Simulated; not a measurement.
# WCl6, r2SCAN: a self-consistent calculation at fixed positions

Program: an electronic-structure code (development build), plane waves with its own PAW datasets. The cell is strained, with displaced atoms. It was generated, and needn't be a real material.

## Input

Lengths are in Å, energies in eV and positions fractional. Keys for the starting density, mixing and convergence are left out.

```yaml
crystal:
  lattice:
    - [3.039214, 5.086582, 0.043075]
    - [-3.221983, 5.192104, 0.124591]
    - [-3.235507, 1.854279, 5.584558]
  atoms:
    - { symbol: W, position: [0.932132, 0.027253, 0.982784] }
    - { symbol: Cl, position: [0.353821, 0.852922, 0.204188] }
    - { symbol: Cl, position: [0.787166, 0.105705, 0.289583] }
    - { symbol: Cl, position: [0.112958, 0.553735, 0.23612] }
    - { symbol: Cl, position: [0.57685, 0.126264, 0.792549] }
    - { symbol: Cl, position: [0.246069, 0.879712, 0.759642] }
    - { symbol: Cl, position: [0.910004, 0.460866, 0.758013] }
kpoints:
  mp_grid: { grid: [4, 4, 3], shift: [0.0, 0.5, 0.5] }
magnetization:
  spin_polarized: false
scf:
  occupations: { method: fermi_dirac, width: 0.071 }
hamiltonian:
  pseudopotentials: { kind: paw }
  xc: r2scan
basis:
  ecutwfc: 500
```

## Result

- Free energy: -16904.0223 eV per cell, -2414.8603 eV per atom (its zero depends on the PAW datasets)
- Energy extrapolated to zero smearing: -16904.0221 eV per cell
- Valence electrons: 56
- k-points at the start of the run: 24
- Spin: not polarised

Electrons near each atom are the smooth valence density's integral over a sphere (radii in Å: W 1.40, Cl 1.28). The spheres may overlap, only waves up to 11 Å⁻¹ are summed, and the values aren't ionic charges.

| Atom | Electrons |
|---|---|
| W 1 | 12.72 |
| Cl 2 | 6.31 |
| Cl 3 | 6.16 |
| Cl 4 | 6.35 |
| Cl 5 | 6.34 |
| Cl 6 | 6.19 |
| Cl 7 | 6.27 |

Long-wave Fourier components of the smooth valence density, as its integral over the cell times exp(-iG·r), in electrons:

| h k l | d, Å | Re | Im |
|---|---|---|---|
| 0 0 1 | 5.512 | 13.8 | 1.25 |
| 0 1 1 | 5.216 | 15.2 | 0.81 |
| 1 0 0 | 5.009 | 11.6 | 1.62 |
| 1 1 0 | 4.861 | 11.7 | 2.62 |
| 0 1 0 | 4.457 | 14.4 | -0.27 |
| 1 0 -1 | 4.452 | 9.74 | 2.68 |
| 1 1 1 | 4.426 | 13.3 | -1.29 |
| 0 1 2 | 3.352 | 9.68 | 1.41 |
| 1 0 1 | 3.243 | 3.53 | 0.90 |
| 1 1 -1 | 3.172 | 2.60 | 3.34 |
| 1 -1 -1 | 3.128 | -5.07 | 3.13 |
| 1 2 1 | 3.047 | -2.57 | 1.36 |
| 2 1 0 | 2.961 | -2.28 | 2.93 |
| 1 1 2 | 2.821 | 2.04 | 3.66 |

This state isn't known to be the ground state.
